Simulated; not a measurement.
# ReMgSr2O6, r2SCAN +U with spin-orbit coupling: a self-consistent calculation at fixed positions

Program: an electronic-structure code (development build), plane waves with its own PAW datasets. The cell is a known structure type with other elements put in, at an estimated volume. It was generated, and needn't be a real material.

## Input

Lengths are in Å, energies in eV and positions fractional. Keys for the starting density, mixing and convergence are left out.

```yaml
crystal:
  lattice:
    - [0.0, 4.00797274, 4.00797274]
    - [4.00797274, 0.0, 4.00797274]
    - [4.00797274, 4.00797274, 0.0]
  atoms:
    - { symbol: Re, position: [0.0, 0.0, 0.0] }
    - { symbol: Mg, position: [0.5, 0.5, 0.5] }
    - { symbol: Sr, position: [0.25, 0.25, 0.25] }
    - { symbol: Sr, position: [0.75, 0.75, 0.75] }
    - { symbol: O, position: [0.76197783, 0.23802217, 0.23802217] }
    - { symbol: O, position: [0.23802217, 0.76197783, 0.76197783] }
    - { symbol: O, position: [0.23802217, 0.76197783, 0.23802217] }
    - { symbol: O, position: [0.76197783, 0.23802217, 0.76197783] }
    - { symbol: O, position: [0.23802217, 0.23802217, 0.76197783] }
    - { symbol: O, position: [0.76197783, 0.76197783, 0.23802217] }
kpoints:
  mp_grid: { grid: [4, 4, 4], shift: [0.0, 0.0, 0.0] }
magnetization:
  noncollinear: true
  spin_orbit: true
scf:
  occupations: { method: fermi_dirac }
hamiltonian:
  pseudopotentials: { kind: paw_fr }
  xc: r2scan
  hubbard:
    projectors: all-electron-ortho-atomic
    sites: [{ species: Re, l: d, u_eff: 3.37 }]
    double_counting: amf
basis:
  ecutwfc: 500
```

## Result

- Free energy: -23307.0702 eV per cell, -2330.7070 eV per atom (its zero depends on the PAW datasets)
- Energy extrapolated to zero smearing: -23307.0101 eV per cell
- Valence electrons: 81
- k-points at the start of the run: 36 (the crystal's symmetry wasn't imposed)
- Spin: spinor wavefunctions, with every site's spin moment under 0.01 μB

Electrons near each atom are the smooth valence density's integral over a sphere (radii in Å: Re 1.40, Mg 1.40, Sr 1.40, O 0.95). The spheres may overlap, only waves up to 11 Å⁻¹ are summed, and the values aren't ionic charges.

| Atom | Electrons |
|---|---|
| Re 1 | 14.78 |
| Mg 2 | 9.54 |
| Sr 3 | 7.98 |
| Sr 4 | 7.98 |
| O 5 | 5.78 |
| O 6 | 5.78 |
| O 7 | 5.78 |
| O 8 | 5.78 |
| O 9 | 5.78 |
| O 10 | 5.78 |

Eigenvalues of the Hubbard occupation matrices (spin and orbital together):

- Re 1 5d: 0.38 0.38 0.41 0.41 0.41 0.41 0.46 0.46 0.69 0.69

Long-wave Fourier components of the smooth valence density, as its integral over the cell times exp(-iG·r), in electrons:

| h k l | d, Å | Re | Im |
|---|---|---|---|
| 0 0 1 | 4.628 | 5.20 | 0.00 |
| 0 1 0 | 4.628 | 5.20 | 0.00 |
| 1 0 0 | 4.628 | 5.20 | 0.00 |
| 1 1 1 | 4.628 | 5.20 | 0.00 |
| 0 1 1 | 4.008 | 16.4 | 0.00 |
| 1 0 1 | 4.008 | 16.4 | 0.00 |
| 1 1 0 | 4.008 | 16.3 | 0.00 |
| 0 1 -1 | 2.834 | 14.5 | 0.00 |
| 1 0 -1 | 2.834 | 14.5 | 0.00 |
| 1 1 2 | 2.834 | 14.5 | 0.00 |
| 1 2 1 | 2.834 | 14.5 | 0.00 |
| 1 -1 0 | 2.834 | 14.5 | 0.00 |
| 2 1 1 | 2.834 | 14.5 | 0.00 |
| 0 1 2 | 2.417 | -0.80 | 0.00 |

A later search on this cell and these settings reached a state 23 meV per atom lower, so the state above isn't the ground state.
